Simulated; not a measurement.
# SbO6EuBa2, PBE: a self-consistent calculation at fixed positions

Program: an electronic-structure code (development build), plane waves with its own PAW datasets. The cell is strained, with displaced atoms. It was generated, and needn't be a real material.

## Input

Lengths are in Å, energies in eV and positions fractional. Keys for the starting density, mixing and convergence are left out.

```yaml
crystal:
  lattice:
    - [-0.080906, 4.364952, 4.465462]
    - [4.258321, -0.074153, 4.458709]
    - [4.208137, 4.308014, -0.023969]
  atoms:
    - { symbol: Sb, position: [0.999583, 0.017227, 0.972049] }
    - { symbol: O, position: [0.820757, 0.220967, 0.239673] }
    - { symbol: O, position: [0.252453, 0.756848, 0.223905] }
    - { symbol: O, position: [0.237482, 0.76426, 0.746763] }
    - { symbol: O, position: [0.746111, 0.242124, 0.756007] }
    - { symbol: O, position: [0.221367, 0.240909, 0.782348] }
    - { symbol: O, position: [0.806278, 0.770471, 0.214801] }
    - { symbol: Eu, position: [0.533099, 0.533525, 0.470773] }
    - { symbol: Ba, position: [0.284661, 0.217584, 0.234677] }
    - { symbol: Ba, position: [0.732299, 0.779107, 0.720173] }
kpoints:
  mp_grid: { grid: [4, 4, 4], shift: [0.5, 0.5, 0.5] }
magnetization:
  spin_polarized: false
scf:
  occupations: { method: fermi_dirac }
  lower_state_search: "off"
hamiltonian:
  pseudopotentials: { kind: paw }
  xc: pbe
basis:
  ecutwfc: 420
```

## Result

- Free energy: -30557.4568 eV per cell, -3055.7457 eV per atom (its zero depends on the PAW datasets)
- Energy extrapolated to zero smearing: -30557.0149 eV per cell
- Valence electrons: 88
- k-points at the start of the run: 32
- Spin: not polarised

Electrons near each atom are the smooth valence density's integral over a sphere (radii in Å: Sb 1.40, O 0.95, Eu 1.40, Ba 1.40). The spheres may overlap, only waves up to 11 Å⁻¹ are summed, and the values aren't ionic charges.

| Atom | Electrons |
|---|---|
| Sb 1 | 13.61 |
| O 2 | 5.65 |
| O 3 | 5.59 |
| O 4 | 5.67 |
| O 5 | 5.67 |
| O 6 | 5.63 |
| O 7 | 5.69 |
| Eu 8 | 14.91 |
| Ba 9 | 7.33 |
| Ba 10 | 7.32 |

Long-wave Fourier components of the smooth valence density, as its integral over the cell times exp(-iG·r), in electrons:

| h k l | d, Å | Re | Im |
|---|---|---|---|
| 1 0 0 | 5.105 | 2.16 | 2.03 |
| 0 1 0 | 5.094 | 4.24 | 1.58 |
| 0 0 1 | 5.013 | 1.63 | -0.41 |
| 1 1 1 | 4.977 | -0.15 | 3.74 |
| 1 1 0 | 4.474 | 22.4 | -5.97 |
| 1 0 1 | 4.372 | 22.5 | -2.37 |
| 0 1 1 | 4.272 | 23.0 | -1.81 |
| 0 1 -1 | 3.133 | 16.1 | -6.35 |
| 2 1 1 | 3.121 | 15.8 | -4.71 |
| 1 -1 0 | 3.103 | 17.0 | 2.08 |
| 1 0 -1 | 3.101 | 17.3 | -4.49 |
| 1 2 1 | 3.079 | 15.8 | -1.37 |
| 1 1 2 | 3.010 | 15.8 | 1.60 |
| 2 1 0 | 2.691 | -0.95 | 4.27 |

This state isn't known to be the ground state.
